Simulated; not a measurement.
# CeB2Os3, PBE: a self-consistent calculation at fixed positions

Program: an electronic-structure code (development build), plane waves with its own PAW datasets. The cell is a known structure type with other elements put in, then strained and with its atoms displaced. It was generated, and needn't be a real material.

## Input

Lengths are in Å, energies in eV and positions fractional. Keys for the starting density, mixing and convergence are left out.

```yaml
crystal:
  lattice:
    - [5.555508, 0.008004, -0.010265]
    - [-2.770823, 4.817001, 0.012237]
    - [-0.005651, 0.004516, 3.066825]
  atoms:
    - { symbol: Ce, position: [0.021285, 0.014532, 0.002424] }
    - { symbol: B, position: [0.332535, 0.65765, 0.981534] }
    - { symbol: B, position: [0.664087, 0.340906, 0.981453] }
    - { symbol: Os, position: [0.519065, 0.006259, 0.467331] }
    - { symbol: Os, position: [0.481978, 0.475304, 0.530346] }
    - { symbol: Os, position: [0.008912, 0.478002, 0.485832] }
kpoints:
  mp_grid: { grid: [4, 4, 6], shift: [0.5, 0.5, 0.5] }
magnetization:
  spin_polarized: false
scf:
  occupations: { method: fermi_dirac }
  lower_state_search: "off"
hamiltonian:
  pseudopotentials: { kind: paw }
  xc: pbe
basis:
  ecutwfc: 420
```

## Result

- Free energy: -41042.8332 eV per cell, -6840.4722 eV per atom (its zero depends on the PAW datasets)
- Energy extrapolated to zero smearing: -41042.7535 eV per cell
- Valence electrons: 66
- k-points at the start of the run: 48
- Spin: not polarised

Electrons near each atom are the smooth valence density's integral over a sphere (radii in Å: Ce 1.40, B 1.15, Os 1.40). The spheres may overlap, only waves up to 11 Å⁻¹ are summed, and the values aren't ionic charges.

| Atom | Electrons |
|---|---|
| Ce 1 | 9.52 |
| B 2 | 3.27 |
| B 3 | 3.30 |
| Os 4 | 15.11 |
| Os 5 | 15.28 |
| Os 6 | 15.18 |

Long-wave Fourier components of the smooth valence density, as the integral over the cell of the density times exp(-iG·r), in electrons:

| h k l | d, Å | Re | Im |
|---|---|---|---|
| 0 1 0 | 4.821 | -6.80 | -5.00 |
| 1 0 0 | 4.820 | -6.78 | -1.75 |
| 1 -1 0 | 4.808 | -6.35 | 2.60 |
| 0 0 1 | 3.067 | -19.8 | -0.67 |
| 1 1 0 | 2.785 | -2.44 | 2.01 |
| 1 -2 0 | 2.779 | -2.50 | -0.49 |
| 2 -1 0 | 2.778 | -2.14 | -0.79 |
| 0 1 1 | 2.591 | 9.77 | -0.36 |
| 1 -1 -1 | 2.591 | 9.54 | -5.47 |
| 1 0 -1 | 2.589 | 9.24 | 0.71 |
| 1 0 1 | 2.585 | 9.84 | -0.86 |
| 0 1 -1 | 2.584 | 9.59 | 4.77 |
| 1 -1 1 | 2.580 | 10.1 | 1.63 |
| 0 2 0 | 2.410 | 22.1 | 2.87 |

This state isn't known to be the ground state. Spin polarisation was switched off, and a magnetic state may lie much lower.
